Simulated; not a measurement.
# K2PtSe2, PBE: a self-consistent calculation at fixed positions

Program: an electronic-structure code (development build), plane waves with its own PAW datasets. The cell is a known structure type with other elements put in, at an estimated volume. It was generated, and needn't be a real material.

## Input

Lengths are in Å, energies in eV and positions fractional. Keys for the starting density, mixing and convergence are left out.

```yaml
crystal:
  lattice:
    - [0.0, 0.0, 3.685247]
    - [4.809299, -3.633921, 1.842624]
    - [4.809299, 3.633921, -1.842624]
  atoms:
    - { symbol: K, position: [0.5, 0.692, 0.692] }
    - { symbol: K, position: [0.5, 0.308, 0.308] }
    - { symbol: Pt, position: [0.0, 0.0, 0.0] }
    - { symbol: Se, position: [0.716, 0.784, 0.216] }
    - { symbol: Se, position: [0.284, 0.216, 0.784] }
kpoints:
  mp_grid: { grid: [6, 3, 3], shift: [0.5, 0.0, 0.0] }
magnetization:
  spin_polarized: false
scf:
  occupations: { method: fermi_dirac }
  lower_state_search: "off"
hamiltonian:
  pseudopotentials: { kind: paw }
  xc: pbe
basis:
  ecutwfc: 420
```

## Result

- Free energy: -26541.1149 eV per cell, -5308.2230 eV per atom (its zero depends on the PAW datasets)
- Energy extrapolated to zero smearing: -26541.1143 eV per cell
- Valence electrons: 68
- k-points at the start of the run: 18
- Spin: not polarised

Electrons near each atom are the smooth valence density's integral over a sphere (radii in Å: K 1.40, Pt 1.40, Se 1.40). The spheres may overlap, only waves up to 11 Å⁻¹ are summed, and the values aren't ionic charges.

| Atom | Electrons |
|---|---|
| K 1 | 7.85 |
| K 2 | 7.85 |
| Pt 3 | 17.22 |
| Se 4 | 15.25 |
| Se 5 | 15.25 |

Long-wave Fourier components of the smooth valence density, as its integral over the cell times exp(-iG·r), in electrons:

| h k l | d, Å | Re | Im |
|---|---|---|---|
| 0 0 1 | 5.799 | 16.4 | 0.00 |
| 0 1 0 | 5.799 | 16.4 | 0.00 |
| 0 1 1 | 4.809 | 31.6 | 0.00 |
| 0 1 -1 | 3.634 | 2.10 | 0.00 |
| 1 0 -1 | 3.441 | -7.57 | 0.00 |
| 1 1 0 | 3.441 | -7.57 | 0.00 |
| 1 0 0 | 3.287 | -3.90 | 0.00 |
| 1 1 -1 | 3.287 | -3.90 | 0.00 |
| 0 1 2 | 2.933 | 23.7 | 0.00 |
| 0 2 1 | 2.933 | 23.7 | 0.00 |
| 0 0 2 | 2.899 | -16.2 | 0.00 |
| 0 2 0 | 2.899 | -16.2 | 0.00 |
| 1 0 -2 | 2.714 | 12.4 | 0.00 |
| 1 1 1 | 2.714 | 12.4 | 0.00 |

This state isn't known to be the ground state.
